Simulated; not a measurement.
# In3, a composed functional: a self-consistent calculation at fixed positions

Program: an electronic-structure code (development build), plane waves with its own PAW datasets. The cell is a crystal's, with a point defect. It was generated, and needn't be a real material.

## Input

Lengths are in Å, energies in eV and positions fractional. Keys for the starting density, mixing and convergence are left out.

```yaml
crystal:
  lattice:
    - [-4.698279, 0.021016, 5.130783]
    - [4.542881, 0.022777, 4.986346]
    - [0.000881, 4.649531, 0.020352]
  atoms:
    - { symbol: In, position: [0.040629, 0.45147, 0.493806] }
    - { symbol: In, position: [0.477573, 0.966957, 0.516379] }
    - { symbol: In, position: [0.492227, 0.557253, 0.959232] }
kpoints:
  mp_grid: { grid: [3, 3, 4], shift: [0.0, 0.0, 0.5] }
magnetization:
  spin_polarized: false
scf:
  occupations: { method: fermi_dirac, width: 0.013 }
  lower_state_search: "off"
hamiltonian:
  pseudopotentials: { kind: paw }
  xc: { exchange: { slater: 0.84, rpw86: 0.16 }, correlation: lda }
basis:
  ecutwfc: 420
```

## Result

- Free energy: -16485.4980 eV per cell, -5495.1660 eV per atom (its zero depends on the PAW datasets)
- Energy extrapolated to zero smearing: -16485.4978 eV per cell
- Valence electrons: 39
- k-points at the start of the run: 18
- Spin: not polarised

Electrons near each atom are the smooth valence density's integral over a sphere (radii in Å: In 1.40). The spheres may overlap, only waves up to 11 Å⁻¹ are summed, and the values aren't ionic charges.

| Atom | Electrons |
|---|---|
| In 1 | 11.21 |
| In 2 | 11.23 |
| In 3 | 11.23 |

Long-wave Fourier components of the smooth valence density, as its integral over the cell times exp(-iG·r), in electrons:

| h k l | d, Å | Re | Im |
|---|---|---|---|
| 1 0 0 | 6.928 | -11.8 | -5.07 |
| 0 1 0 | 6.718 | -10.4 | 2.94 |
| 1 1 0 | 5.057 | -10.2 | -7.23 |
| 0 0 1 | 4.649 | -10.1 | 3.16 |
| 1 -1 0 | 4.619 | -9.15 | 9.94 |
| 1 0 1 | 3.871 | -8.35 | -0.44 |
| 1 0 -1 | 3.851 | -8.62 | 6.64 |
| 0 1 1 | 3.834 | -9.38 | 3.03 |
| 0 1 -1 | 3.812 | -7.12 | 4.81 |
| 2 0 0 | 3.464 | 23.8 | -0.89 |
| 1 1 1 | 3.438 | 24.7 | 2.33 |
| 1 1 -1 | 3.408 | 22.7 | -0.72 |
| 0 2 0 | 3.359 | 20.5 | 2.61 |
| 1 -1 -1 | 3.278 | 22.7 | -3.01 |

This state isn't known to be the ground state.
